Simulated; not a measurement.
# Mg6Pd2, a composed functional: a self-consistent calculation at fixed positions

Program: an electronic-structure code (development build), plane waves with its own PAW datasets. The cell is a known structure type with other elements put in, at an estimated volume. It was generated, and needn't be a real material.

## Input

Lengths are in Å, energies in eV and positions fractional. Keys for the starting density, mixing and convergence are left out.

```yaml
crystal:
  lattice:
    - [4.571244, 0.0, 0.0]
    - [-2.285622, 3.958815, 0.0]
    - [0.0, 0.0, 8.311534]
  atoms:
    - { symbol: Mg, position: [0.0, 0.0, 0.25] }
    - { symbol: Mg, position: [0.0, 0.0, 0.75] }
    - { symbol: Pd, position: [0.3333, 0.6667, 0.25] }
    - { symbol: Pd, position: [0.6666, 0.3333, 0.75] }
    - { symbol: Mg, position: [0.3333, 0.6667, 0.583] }
    - { symbol: Mg, position: [0.6666, 0.3333, 0.083] }
    - { symbol: Mg, position: [0.3333, 0.6667, 0.917] }
    - { symbol: Mg, position: [0.6667, 0.3334, 0.417] }
kpoints:
  mp_grid: { grid: [5, 5, 2], shift: [0.0, 0.0, 0.0] }
magnetization:
  spin_polarized: false
scf:
  occupations: { method: cold, width: 0.0193 }
  lower_state_search: "off"
hamiltonian:
  pseudopotentials: { kind: paw }
  xc: { exchange: r2scan, correlation: pbe }
basis:
  ecutwfc: 500
```

## Result

- Free energy: -25531.4995 eV per cell, -3191.4374 eV per atom (its zero depends on the PAW datasets)
- Energy extrapolated to zero smearing: -25531.4994 eV per cell
- Valence electrons: 96
- k-points at the start of the run: 26
- Spin: not polarised

Electrons near each atom are the smooth valence density's integral over a sphere (radii in Å: Mg 1.40, Pd 1.40). The spheres may overlap, only waves up to 11 Å⁻¹ are summed, and the values aren't ionic charges.

| Atom | Electrons |
|---|---|
| Mg 1 | 9.08 |
| Mg 2 | 9.08 |
| Pd 3 | 17.41 |
| Pd 4 | 17.41 |
| Mg 5 | 9.00 |
| Mg 6 | 9.00 |
| Mg 7 | 9.00 |
| Mg 8 | 9.00 |

Long-wave Fourier components of the smooth valence density, as its integral over the cell times exp(-iG·r), in electrons:

| h k l | d, Å | Re | Im |
|---|---|---|---|
| 0 0 2 | 4.156 | -28.6 | 0.00 |
| 0 1 0 | 3.959 | -14.0 | 0.00 |
| 1 0 0 | 3.959 | -14.0 | -0.01 |
| 1 -1 0 | 3.959 | -14.0 | -0.01 |
| 0 1 1 | 3.574 | 9.71 | 0.00 |
| 0 1 -1 | 3.574 | -9.69 | 0.00 |
| 1 0 1 | 3.574 | -9.70 | -0.01 |
| 1 0 -1 | 3.574 | 9.69 | 0.00 |
| 1 -1 1 | 3.574 | 9.69 | 0.00 |
| 1 -1 -1 | 3.574 | -9.70 | 0.00 |
| 0 1 2 | 2.866 | -9.65 | 0.00 |
| 0 1 -2 | 2.866 | -9.65 | 0.00 |
| 1 0 2 | 2.866 | -9.65 | 0.01 |
| 1 0 -2 | 2.866 | -9.64 | 0.00 |

This state isn't known to be the ground state.
